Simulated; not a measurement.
# TbAl2Si2, PBE: a self-consistent calculation at fixed positions

Program: an electronic-structure code (development build), plane waves with its own PAW datasets. The cell is strained, with displaced atoms. It was generated, and needn't be a real material.

## Input

Lengths are in Å, energies in eV and positions fractional. Keys for the starting density, mixing and convergence are left out.

```yaml
crystal:
  lattice:
    - [2.00441, 3.659849, -0.060145]
    - [-2.143158, 3.739955, 0.003726]
    - [-0.100691, -0.051351, 6.679006]
  atoms:
    - { symbol: Tb, position: [0.999067, 0.995683, 0.999534] }
    - { symbol: Al, position: [0.319821, 0.344397, 0.635398] }
    - { symbol: Al, position: [0.642639, 0.667262, 0.351767] }
    - { symbol: Si, position: [0.330169, 0.337965, 0.249081] }
    - { symbol: Si, position: [0.651366, 0.678327, 0.748091] }
kpoints:
  mp_grid: { grid: [5, 5, 3], shift: [0.5, 0.5, 0.5] }
magnetization:
  spin_polarized: false
scf:
  occupations: { method: gaussian, width: 0.0747 }
  lower_state_search: "off"
hamiltonian:
  pseudopotentials: { kind: paw }
  xc: pbe
basis:
  ecutwfc: 420
```

## Result

- Free energy: -12286.7849 eV per cell, -2457.3570 eV per atom (its zero depends on the PAW datasets)
- Energy extrapolated to zero smearing: -12286.7537 eV per cell
- Valence electrons: 33
- k-points at the start of the run: 38
- Spin: not polarised

Electrons near each atom are the smooth valence density's integral over a sphere (radii in Å: Tb 1.40, Al 1.40, Si 1.40). The spheres may overlap, only waves up to 11 Å⁻¹ are summed, and the values aren't ionic charges.

| Atom | Electrons |
|---|---|
| Tb 1 | 16.92 |
| Al 2 | 2.11 |
| Al 3 | 2.12 |
| Si 4 | 3.49 |
| Si 5 | 3.45 |

Long-wave Fourier components of the smooth valence density, as its integral over the cell times exp(-iG·r), in electrons:

| h k l | d, Å | Re | Im |
|---|---|---|---|
| 0 0 1 | 6.676 | 14.1 | -0.06 |
| 1 1 0 | 3.697 | 10.8 | 0.37 |
| 0 1 0 | 3.676 | 10.6 | 0.50 |
| 1 0 0 | 3.557 | 10.4 | -0.15 |
| 0 0 2 | 3.338 | 9.33 | -0.01 |
| 1 1 -1 | 3.257 | 11.2 | 0.43 |
| 0 1 1 | 3.247 | 11.2 | 0.49 |
| 1 1 1 | 3.213 | 14.0 | 0.39 |
| 0 1 -1 | 3.194 | 14.1 | 0.20 |
| 1 0 -1 | 3.185 | 14.0 | 0.10 |
| 1 0 1 | 3.096 | 10.9 | 0.14 |
| 1 1 -2 | 2.498 | 10.3 | 0.26 |
| 0 1 2 | 2.495 | 10.3 | 0.29 |
| 1 0 -2 | 2.477 | 10.6 | 0.05 |

This state isn't known to be the ground state.
